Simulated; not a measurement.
# In4As4Ca2, r2SCAN: a self-consistent calculation at fixed positions

Program: an electronic-structure code (development build), plane waves with its own PAW datasets. The cell is strained, with displaced atoms. It was generated, and needn't be a real material.

## Input

Lengths are in Å, energies in eV and positions fractional. Keys for the starting density, mixing and convergence are left out.

```yaml
crystal:
  lattice:
    - [4.163054, 0.000295, 0.092602]
    - [-2.081271, 3.683963, -0.058198]
    - [0.395705, -0.058704, 18.14386]
  atoms:
    - { symbol: In, position: [0.324281, 0.684931, 0.162702] }
    - { symbol: In, position: [0.694268, 0.372711, 0.672973] }
    - { symbol: In, position: [0.343527, 0.676953, 0.33074] }
    - { symbol: In, position: [0.690703, 0.388745, 0.816832] }
    - { symbol: As, position: [0.318652, 0.638344, 0.598219] }
    - { symbol: As, position: [0.684989, 0.366664, 0.108268] }
    - { symbol: As, position: [0.353813, 0.695291, 0.896018] }
    - { symbol: As, position: [0.680401, 0.318908, 0.395961] }
    - { symbol: Ca, position: [0.979959, 0.017673, 0.001639] }
    - { symbol: Ca, position: [0.029112, 0.031791, 0.500374] }
kpoints:
  mp_grid: { grid: [5, 5, 1], shift: [0.5, 0.5, 0.5] }
magnetization:
  spin_polarized: false
scf:
  occupations: { method: gaussian, width: 0.2 }
  lower_state_search: "off"
hamiltonian:
  pseudopotentials: { kind: paw }
  xc: r2scan
basis:
  ecutwfc: 500
```

## Result

- Free energy: -45555.8878 eV per cell, -4555.5888 eV per atom (its zero depends on the PAW datasets)
- Energy extrapolated to zero smearing: -45555.8878 eV per cell
- Valence electrons: 132
- k-points at the start of the run: 13
- Spin: not polarised

Electrons near each atom are the smooth valence density's integral over a sphere (radii in Å: In 1.40, As 1.40, Ca 1.40). The spheres may overlap, only waves up to 11 Å⁻¹ are summed, and the values aren't ionic charges.

| Atom | Electrons |
|---|---|
| In 1 | 11.49 |
| In 2 | 11.47 |
| In 3 | 11.41 |
| In 4 | 11.42 |
| As 5 | 14.17 |
| As 6 | 14.25 |
| As 7 | 14.09 |
| As 8 | 14.19 |
| Ca 9 | 8.37 |
| Ca 10 | 8.40 |

Long-wave Fourier components of the smooth valence density, as its integral over the cell times exp(-iG·r), in electrons:

| h k l | d, Å | Re | Im |
|---|---|---|---|
| 0 0 1 | 18.130 | -0.85 | 0.07 |
| 0 0 2 | 9.065 | 6.59 | -1.49 |
| 0 0 3 | 6.043 | -1.90 | -4.11 |
| 0 0 4 | 4.533 | -42.6 | -2.08 |
| 0 1 0 | 3.684 | -31.3 | 2.55 |
| 0 0 5 | 3.626 | 0.53 | 7.45 |
| 1 0 0 | 3.623 | -23.3 | 2.30 |
| 1 -1 0 | 3.622 | -27.0 | 0.58 |
| 0 1 -1 | 3.615 | -0.24 | 8.68 |
| 0 1 1 | 3.606 | 2.35 | 0.56 |
| 1 -1 1 | 3.580 | 4.09 | 3.03 |
| 1 0 1 | 3.577 | -4.18 | 2.97 |
| 1 0 -1 | 3.529 | 2.48 | 1.34 |
| 1 -1 -1 | 3.524 | -2.47 | -3.92 |

This state isn't known to be the ground state.
